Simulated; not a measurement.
# F6CoSn, a composed functional: a self-consistent calculation at fixed positions

Program: an electronic-structure code (development build), plane waves with its own PAW datasets. The cell is strained, with displaced atoms. It was generated, and needn't be a real material.

## Input

Lengths are in Å, energies in eV and positions fractional. Keys for the starting density, mixing and convergence are left out.

```yaml
crystal:
  lattice:
    - [5.219565, -0.189444, -0.146315]
    - [-2.773846, 4.744655, 0.087715]
    - [-0.021028, -3.084969, 4.548214]
  atoms:
    - { symbol: F, position: [0.420841, 0.230865, 0.249466] }
    - { symbol: F, position: [0.010754, 0.432628, 0.252946] }
    - { symbol: F, position: [0.802732, 0.815753, 0.242248] }
    - { symbol: F, position: [0.592188, 0.777712, 0.757979] }
    - { symbol: F, position: [0.972021, 0.551075, 0.757746] }
    - { symbol: F, position: [0.197396, 0.171933, 0.753797] }
    - { symbol: Co, position: [0.499299, 0.001747, 0.506099] }
    - { symbol: Sn, position: [0.000354, 0.001081, 0.007546] }
kpoints:
  mp_grid: { grid: [4, 5, 4], shift: [0.0, 0.0, 0.0] }
magnetization:
  spin_polarized: false
scf:
  occupations: { method: fermi_dirac }
  lower_state_search: "off"
hamiltonian:
  pseudopotentials: { kind: paw }
  xc: { exchange: r2scan, correlation: pbesol }
basis:
  ecutwfc: 500
```

## Result

- Free energy: -16049.3791 eV per cell, -2006.1724 eV per atom (its zero depends on the PAW datasets)
- Energy extrapolated to zero smearing: -16049.2722 eV per cell
- Valence electrons: 73
- k-points at the start of the run: 42
- Spin: not polarised

Electrons near each atom are the smooth valence density's integral over a sphere (radii in Å: F 0.96, Co 1.39, Sn 1.40). The spheres may overlap, only waves up to 11 Å⁻¹ are summed, and the values aren't ionic charges.

| Atom | Electrons |
|---|---|
| F 1 | 6.76 |
| F 2 | 6.71 |
| F 3 | 6.74 |
| F 4 | 6.78 |
| F 5 | 6.70 |
| F 6 | 6.72 |
| Co 7 | 15.41 |
| Sn 8 | 12.85 |

Long-wave Fourier components of the smooth valence density, as the integral over the cell of the density times exp(-iG·r), in electrons:

| h k l | d, Å | Re | Im |
|---|---|---|---|
| 0 0 1 | 4.553 | -2.99 | 0.06 |
| 1 -1 0 | 4.503 | 2.27 | -0.77 |
| 0 1 -1 | 4.390 | 1.74 | 0.06 |
| 1 0 0 | 4.139 | 1.66 | 1.03 |
| 0 1 0 | 3.844 | 18.7 | -0.65 |
| 1 0 -1 | 3.783 | 19.0 | 1.20 |
| 1 -1 1 | 3.771 | 19.2 | -0.52 |
| 1 -1 -1 | 2.830 | 23.5 | 1.00 |
| 1 -2 1 | 2.747 | 5.73 | 0.78 |
| 0 1 -2 | 2.746 | 22.8 | 2.51 |
| 1 0 1 | 2.641 | 22.0 | -0.31 |
| 2 -1 0 | 2.602 | 4.45 | 0.15 |
| 1 1 -1 | 2.580 | 5.60 | 1.11 |
| 1 -2 0 | 2.387 | 16.1 | -0.81 |

This state isn't known to be the ground state. Spin polarisation was switched off, and a magnetic state may lie much lower.
